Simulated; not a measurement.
# F6WSr2Ni, BLYP: a self-consistent calculation at fixed positions

Program: an electronic-structure code (development build), plane waves with its own PAW datasets. The cell is a known structure type with other elements put in, then strained and with its atoms displaced. It was generated, and needn't be a real material.

## Input

Lengths are in Å, energies in eV and positions fractional. Keys for the starting density, mixing and convergence are left out.

```yaml
crystal:
  lattice:
    - [-0.091815, 4.079411, 3.983409]
    - [4.091927, -0.055309, 3.946903]
    - [4.078841, 4.029819, -0.042223]
  atoms:
    - { symbol: F, position: [0.765253, 0.194548, 0.242108] }
    - { symbol: F, position: [0.283656, 0.73145, 0.257787] }
    - { symbol: F, position: [0.189582, 0.738238, 0.784608] }
    - { symbol: F, position: [0.794738, 0.231752, 0.76371] }
    - { symbol: F, position: [0.204983, 0.242685, 0.784269] }
    - { symbol: F, position: [0.735971, 0.775493, 0.24711] }
    - { symbol: W, position: [0.986842, 0.998914, 0.000976] }
    - { symbol: Sr, position: [0.247422, 0.236109, 0.279903] }
    - { symbol: Sr, position: [0.739289, 0.814749, 0.689955] }
    - { symbol: Ni, position: [0.487894, 0.47019, 0.483599] }
kpoints:
  mp_grid: { grid: [4, 4, 4], shift: [0.0, 0.0, 0.5] }
magnetization:
  spin_polarized: false
scf:
  occupations: { method: gaussian, width: 0.2359 }
  lower_state_search: "off"
hamiltonian:
  pseudopotentials: { kind: paw }
  xc: blyp
basis:
  ecutwfc: 420
```

## Result

- Free energy: -28232.8933 eV per cell, -2823.2893 eV per atom (its zero depends on the PAW datasets)
- Energy extrapolated to zero smearing: -28232.7170 eV per cell
- Valence electrons: 94
- k-points at the start of the run: 32
- Spin: not polarised

Electrons near each atom are the smooth valence density's integral over a sphere (radii in Å: F 0.96, W 1.40, Sr 1.40, Ni 1.38). The spheres may overlap, only waves up to 11 Å⁻¹ are summed, and the values aren't ionic charges.

| Atom | Electrons |
|---|---|
| F 1 | 6.90 |
| F 2 | 6.79 |
| F 3 | 6.77 |
| F 4 | 6.89 |
| F 5 | 6.86 |
| F 6 | 6.82 |
| W 7 | 14.28 |
| Sr 8 | 8.06 |
| Sr 9 | 8.11 |
| Ni 10 | 17.99 |

Long-wave Fourier components of the smooth valence density, as its integral over the cell times exp(-iG·r), in electrons:

| h k l | d, Å | Re | Im |
|---|---|---|---|
| 1 0 0 | 4.761 | -1.24 | 0.12 |
| 0 1 0 | 4.705 | 1.10 | -3.06 |
| 0 0 1 | 4.687 | -5.87 | -2.37 |
| 1 1 1 | 4.622 | -1.56 | -4.89 |
| 0 1 1 | 4.130 | 24.7 | 2.50 |
| 1 0 1 | 4.081 | 25.8 | 7.28 |
| 1 1 0 | 3.986 | 24.1 | 7.37 |
| 1 -1 0 | 2.941 | 19.7 | 7.80 |
| 1 0 -1 | 2.896 | 20.0 | -7.32 |
| 1 1 2 | 2.866 | 17.3 | 7.31 |
| 0 1 -1 | 2.854 | 17.1 | 0.17 |
| 2 1 1 | 2.849 | 17.4 | 13.5 |
| 1 2 1 | 2.840 | 17.6 | 0.69 |
| 1 -1 -1 | 2.510 | -9.93 | 3.49 |

This state isn't known to be the ground state.
